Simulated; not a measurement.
# Mo2Rb4O8, PBE +U: a self-consistent calculation at fixed positions

Program: an electronic-structure code (development build), plane waves with its own PAW datasets. The cell is a slab in vacuum. It was generated, and needn't be a real material.

## Input

Lengths are in Å, energies in eV and positions fractional. Keys for the starting density, mixing and convergence are left out.

```yaml
crystal:
  lattice:
    - [9.87521, 0.0, 0.0]
    - [0.282929, -7.028753, 0.0]
    - [0.0, 0.0, 20.52293029]
  atoms:
    - { symbol: Mo, position: [0.96163, 0.149686, 0.49403692], spin: 2.0 }
    - { symbol: Mo, position: [0.500757, 0.364985, 0.52447436], spin: 2.0 }
    - { symbol: Rb, position: [0.092395, 0.712926, 0.55754839] }
    - { symbol: Rb, position: [0.367775, 0.811784, 0.46966487] }
    - { symbol: O, position: [0.923896, 0.327349, 0.55104477] }
    - { symbol: O, position: [0.512747, 0.181319, 0.46487883] }
    - { symbol: O, position: [0.852711, 0.961441, 0.50197653] }
    - { symbol: O, position: [0.597272, 0.581642, 0.52252681] }
    - { symbol: Rb, position: [0.800311, 0.629963, 0.43059788] }
    - { symbol: Rb, position: [0.637819, 0.922138, 0.58582913] }
    - { symbol: O, position: [0.1447, 0.058138, 0.49698224] }
    - { symbol: O, position: [0.114525, 0.679933, 0.42006424] }
    - { symbol: O, position: [0.29514, 0.470213, 0.51432281] }
    - { symbol: O, position: [0.940366, 0.273071, 0.41417088] }
kpoints:
  mp_grid: { grid: [2, 3, 1], shift: [0.5, 0.5, 0.0] }
magnetization:
  spin_polarized: true
scf:
  occupations: { method: fermi_dirac }
hamiltonian:
  pseudopotentials: { kind: paw }
  xc: pbe
  hubbard:
    sites: [{ species: Mo, l: d, u_eff: 3.92 }]
    projectors: all-electron-ortho-atomic
efield:
  axis: 3
  dipole_correction: true
basis:
  ecutwfc: 420
```

## Result

- Free energy: -27510.5948 eV per cell, -1965.0425 eV per atom (its zero depends on the PAW datasets)
- Energy extrapolated to zero smearing: -27510.5241 eV per cell
- Valence electrons: 112
- k-points at the start of the run: 3
- Spin: collinear
- Total spin moment of the cell: about 0.0 μB

Electrons near each atom are the smooth valence density's integral over a sphere (radii in Å: Mo 1.40, Rb 1.40, O 0.95). The spheres may overlap, only waves up to 11 Å⁻¹ are summed, and the values aren't ionic charges. The spin moments are the program's own, from other spheres that don't overlap.

| Atom | Electrons | Spin moment, μB |
|---|---|---|
| Mo 1 | 14.06 | 0.00 |
| Mo 2 | 13.12 | 0.74 |
| Rb 3 | 7.48 | 0.00 |
| Rb 4 | 7.48 | 0.00 |
| O 5 | 5.72 | 0.00 |
| O 6 | 5.64 | -0.11 |
| O 7 | 5.77 | 0.00 |
| O 8 | 5.67 | -0.08 |
| Rb 9 | 7.46 | 0.00 |
| Rb 10 | 7.46 | 0.01 |
| O 11 | 5.59 | -0.05 |
| O 12 | 5.21 | -1.38 |
| O 13 | 5.43 | -0.36 |
| O 14 | 5.58 | -0.01 |

Long-wave Fourier components of the smooth valence density, as its integral over the cell times exp(-iG·r), in electrons:

| h k l | d, Å | Re | Im |
|---|---|---|---|
| 0 0 1 | 20.523 | -106 | -0.45 |
| 0 0 2 | 10.261 | 88.2 | 0.44 |
| 1 0 0 | 9.867 | 8.59 | 5.60 |
| 1 0 1 | 8.893 | -8.41 | -10.1 |
| 1 0 -1 | 8.893 | -6.31 | 1.28 |
| 1 0 2 | 7.112 | 5.79 | 10.5 |
| 1 0 -2 | 7.112 | 2.35 | -7.93 |
| 0 1 0 | 7.029 | -1.78 | -6.03 |
| 0 0 3 | 6.841 | -64.8 | 0.39 |
| 0 1 1 | 6.650 | 1.39 | 8.51 |
| 0 1 -1 | 6.650 | 1.55 | 5.19 |
| 1 1 0 | 5.837 | 16.7 | 0.83 |
| 0 1 2 | 5.799 | -0.76 | -10.7 |
| 0 1 -2 | 5.799 | -0.27 | -7.28 |

This state isn't known to be the ground state.
